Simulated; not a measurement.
# Tl4Sr2, r2SCAN: a self-consistent calculation at fixed positions

Program: an electronic-structure code (development build), plane waves with its own PAW datasets. The cell is a crystal's, with a point defect. It was generated, and needn't be a real material.

## Input

Lengths are in Å, energies in eV and positions fractional. Keys for the starting density, mixing and convergence are left out.

```yaml
crystal:
  lattice:
    - [2.56513, 4.451246, 0.008403]
    - [-2.573818, 4.456262, 0.011652]
    - [-0.005262, 0.018751, 8.346549]
  atoms:
    - { symbol: Tl, position: [0.33647, 0.336797, 0.449826] }
    - { symbol: Sr, position: [0.657094, 0.669485, 0.93656] }
    - { symbol: Tl, position: [0.33298, 0.338424, 0.050188] }
    - { symbol: Tl, position: [0.665364, 0.639075, 0.542139] }
    - { symbol: Sr, position: [0.99605, 0.999171, 0.243134] }
    - { symbol: Tl, position: [0.006476, 0.96008, 0.745558] }
kpoints:
  mp_grid: { grid: [4, 4, 2], shift: [0.5, 0.0, 0.5] }
magnetization:
  spin_polarized: false
scf:
  occupations: { method: gaussian, width: 0.0316 }
  lower_state_search: "off"
hamiltonian:
  pseudopotentials: { kind: paw }
  xc: r2scan
basis:
  ecutwfc: 500
```

## Result

- Free energy: -52945.3949 eV per cell, -8824.2325 eV per atom (its zero depends on the PAW datasets)
- Energy extrapolated to zero smearing: -52945.3936 eV per cell
- Valence electrons: 72
- k-points at the start of the run: 16
- Spin: not polarised

Electrons near each atom are the smooth valence density's integral over a sphere (radii in Å: Tl 1.40, Sr 1.40). The spheres may overlap, only waves up to 11 Å⁻¹ are summed, and the values aren't ionic charges.

| Atom | Electrons |
|---|---|
| Tl 1 | 11.33 |
| Sr 2 | 8.11 |
| Tl 3 | 11.45 |
| Tl 4 | 11.33 |
| Sr 5 | 8.02 |
| Tl 6 | 11.27 |

Long-wave Fourier components of the smooth valence density, as its integral over the cell times exp(-iG·r), in electrons:

| h k l | d, Å | Re | Im |
|---|---|---|---|
| 0 0 1 | 8.347 | -3.24 | 2.25 |
| 0 1 0 | 4.455 | -3.52 | -0.82 |
| 1 1 0 | 4.454 | 0.66 | 4.23 |
| 1 0 0 | 4.447 | -2.08 | -2.96 |
| 0 0 2 | 4.173 | 11.8 | -1.23 |
| 1 1 1 | 3.937 | 7.68 | 6.44 |
| 0 1 1 | 3.936 | -7.89 | 1.08 |
| 1 0 1 | 3.927 | -6.65 | 0.34 |
| 0 1 -1 | 3.925 | 13.4 | -4.56 |
| 1 0 -1 | 3.923 | 9.60 | -6.00 |
| 1 1 -1 | 3.922 | -7.11 | -0.26 |
| 1 1 2 | 3.052 | -20.7 | -1.29 |
| 0 1 2 | 3.051 | -23.0 | -4.03 |
| 1 0 2 | 3.045 | -22.1 | -2.56 |

This state isn't known to be the ground state.
